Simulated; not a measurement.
# F6Cs2KCr, a composed functional: a self-consistent calculation at fixed positions

Program: an electronic-structure code (development build), plane waves with its own PAW datasets. The cell is a known structure type with other elements put in, then strained and with its atoms displaced. It was generated, and needn't be a real material.

## Input

Lengths are in Å, energies in eV and positions fractional. Keys for the starting density, mixing and convergence are left out.

```yaml
crystal:
  lattice:
    - [-0.006124, 4.521371, 4.570366]
    - [4.472391, 0.023735, 4.540507]
    - [4.490769, 4.50989, 0.005358]
  atoms:
    - { symbol: F, position: [0.783386, 0.220144, 0.227038] }
    - { symbol: F, position: [0.211442, 0.781574, 0.223356] }
    - { symbol: F, position: [0.226505, 0.773223, 0.7873] }
    - { symbol: F, position: [0.785252, 0.220479, 0.777159] }
    - { symbol: F, position: [0.215822, 0.223369, 0.782574] }
    - { symbol: F, position: [0.77906, 0.779211, 0.21782] }
    - { symbol: Cs, position: [0.250196, 0.258032, 0.24478] }
    - { symbol: Cs, position: [0.754376, 0.750635, 0.749684] }
    - { symbol: K, position: [0.499685, 0.495495, 0.502288] }
    - { symbol: Cr, position: [0.996967, 2.6e-05, 0.00697] }
kpoints:
  mp_grid: { grid: [4, 4, 4], shift: [0.0, 0.5, 0.5] }
magnetization:
  spin_polarized: false
scf:
  occupations: { method: fermi_dirac, width: 0.0175 }
  lower_state_search: "off"
hamiltonian:
  pseudopotentials: { kind: paw }
  xc: { exchange: { slater: 0.54, rpw86: 0.46 }, correlation: lyp }
basis:
  ecutwfc: 420
```

## Result

- Free energy: -20802.8022 eV per cell, -2080.2802 eV per atom (its zero depends on the PAW datasets)
- Energy extrapolated to zero smearing: -20802.7728 eV per cell
- Valence electrons: 83
- k-points at the start of the run: 32
- Spin: not polarised

Electrons near each atom are the smooth valence density's integral over a sphere (radii in Å: F 0.96, Cs 1.40, K 1.40, Cr 1.40). The spheres may overlap, only waves up to 11 Å⁻¹ are summed, and the values aren't ionic charges.

| Atom | Electrons |
|---|---|
| F 1 | 6.66 |
| F 2 | 6.67 |
| F 3 | 6.66 |
| F 4 | 6.66 |
| F 5 | 6.65 |
| F 6 | 6.65 |
| Cs 7 | 6.65 |
| Cs 8 | 6.65 |
| K 9 | 7.91 |
| Cr 10 | 13.74 |

Long-wave Fourier components of the smooth valence density, as its integral over the cell times exp(-iG·r), in electrons:

| h k l | d, Å | Re | Im |
|---|---|---|---|
| 1 0 0 | 5.230 | 12.7 | 0.20 |
| 1 1 1 | 5.220 | 11.8 | -0.49 |
| 0 0 1 | 5.212 | 12.1 | -0.50 |
| 0 1 0 | 5.184 | 11.3 | -0.19 |
| 1 1 0 | 4.553 | 20.9 | 0.68 |
| 1 0 1 | 4.504 | 21.0 | -1.27 |
| 0 1 1 | 4.485 | 20.8 | -0.23 |
| 2 1 1 | 3.214 | 12.1 | -1.58 |
| 1 0 -1 | 3.204 | 11.9 | 0.28 |
| 0 1 -1 | 3.189 | 11.7 | 1.22 |
| 1 2 1 | 3.186 | 11.5 | -0.01 |
| 1 1 2 | 3.182 | 11.8 | 0.42 |
| 1 -1 0 | 3.173 | 11.8 | 0.78 |
| 2 1 0 | 2.748 | 3.13 | 0.01 |

This state isn't known to be the ground state.
